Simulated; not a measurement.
# As7Ge, PBE: a self-consistent calculation at fixed positions

Program: an electronic-structure code (development build), plane waves with its own PAW datasets. The cell is a crystal's, with a point defect. It was generated, and needn't be a real material.

## Input

Lengths are in Å, energies in eV and positions fractional. Keys for the starting density, mixing and convergence are left out.

```yaml
crystal:
  lattice:
    - [3.643924, 2.0877, -3.384065]
    - [-3.654233, 6.340708, 0.037268]
    - [1.853453, 1.091909, 3.448057]
  atoms:
    - { symbol: As, position: [0.298616, 0.732176, 0.915241] }
    - { symbol: As, position: [0.287775, 0.258152, 0.022874] }
    - { symbol: As, position: [0.770891, 0.994969, 0.495129] }
    - { symbol: As, position: [0.756598, 0.495172, 0.514694] }
    - { symbol: As, position: [0.244432, 0.505679, 0.605248] }
    - { symbol: Ge, position: [0.207125, 0.985404, 0.535556] }
    - { symbol: As, position: [0.740586, 0.744063, 0.087381] }
    - { symbol: As, position: [0.759134, 0.223821, 0.006327] }
kpoints:
  mp_grid: { grid: [4, 3, 5], shift: [0.5, 0.5, 0.0] }
magnetization:
  spin_polarized: false
scf:
  occupations: { method: fermi_dirac }
  lower_state_search: "off"
hamiltonian:
  pseudopotentials: { kind: paw }
  xc: pbe
basis:
  ecutwfc: 420
```

## Result

- Free energy: -38285.5943 eV per cell, -4785.6993 eV per atom (its zero depends on the PAW datasets)
- Energy extrapolated to zero smearing: -38285.5575 eV per cell
- Valence electrons: 119
- k-points at the start of the run: 30
- Spin: not polarised

Electrons near each atom are the smooth valence density's integral over a sphere (radii in Å: As 1.40, Ge 1.40). The spheres may overlap, only waves up to 11 Å⁻¹ are summed, and the values aren't ionic charges.

| Atom | Electrons |
|---|---|
| As 1 | 14.51 |
| As 2 | 13.97 |
| As 3 | 14.18 |
| As 4 | 13.95 |
| As 5 | 14.40 |
| Ge 6 | 12.95 |
| As 7 | 14.10 |
| As 8 | 13.96 |

Long-wave Fourier components of the smooth valence density, as its integral over the cell times exp(-iG·r), in electrons:

| h k l | d, Å | Re | Im |
|---|---|---|---|
| 0 1 0 | 7.318 | -1.43 | 1.80 |
| 1 0 0 | 5.354 | -1.05 | 1.97 |
| 1 -1 0 | 4.330 | 3.36 | 6.25 |
| 1 1 0 | 4.313 | 5.34 | 2.59 |
| 0 0 1 | 4.034 | -0.05 | 8.06 |
| 0 2 0 | 3.659 | 0.17 | -3.28 |
| 0 1 1 | 3.546 | -4.00 | -10.3 |
| 0 1 -1 | 3.520 | 0.53 | 2.05 |
| 1 0 -1 | 3.426 | -28.1 | -2.45 |
| 1 -1 -1 | 3.115 | 3.62 | 16.8 |
| 1 1 -1 | 3.091 | -1.81 | -9.78 |
| 1 0 1 | 3.051 | 7.44 | -2.49 |
| 1 -2 0 | 3.027 | 7.43 | -0.46 |
| 1 2 0 | 3.015 | 12.6 | 1.22 |

This state isn't known to be the ground state.
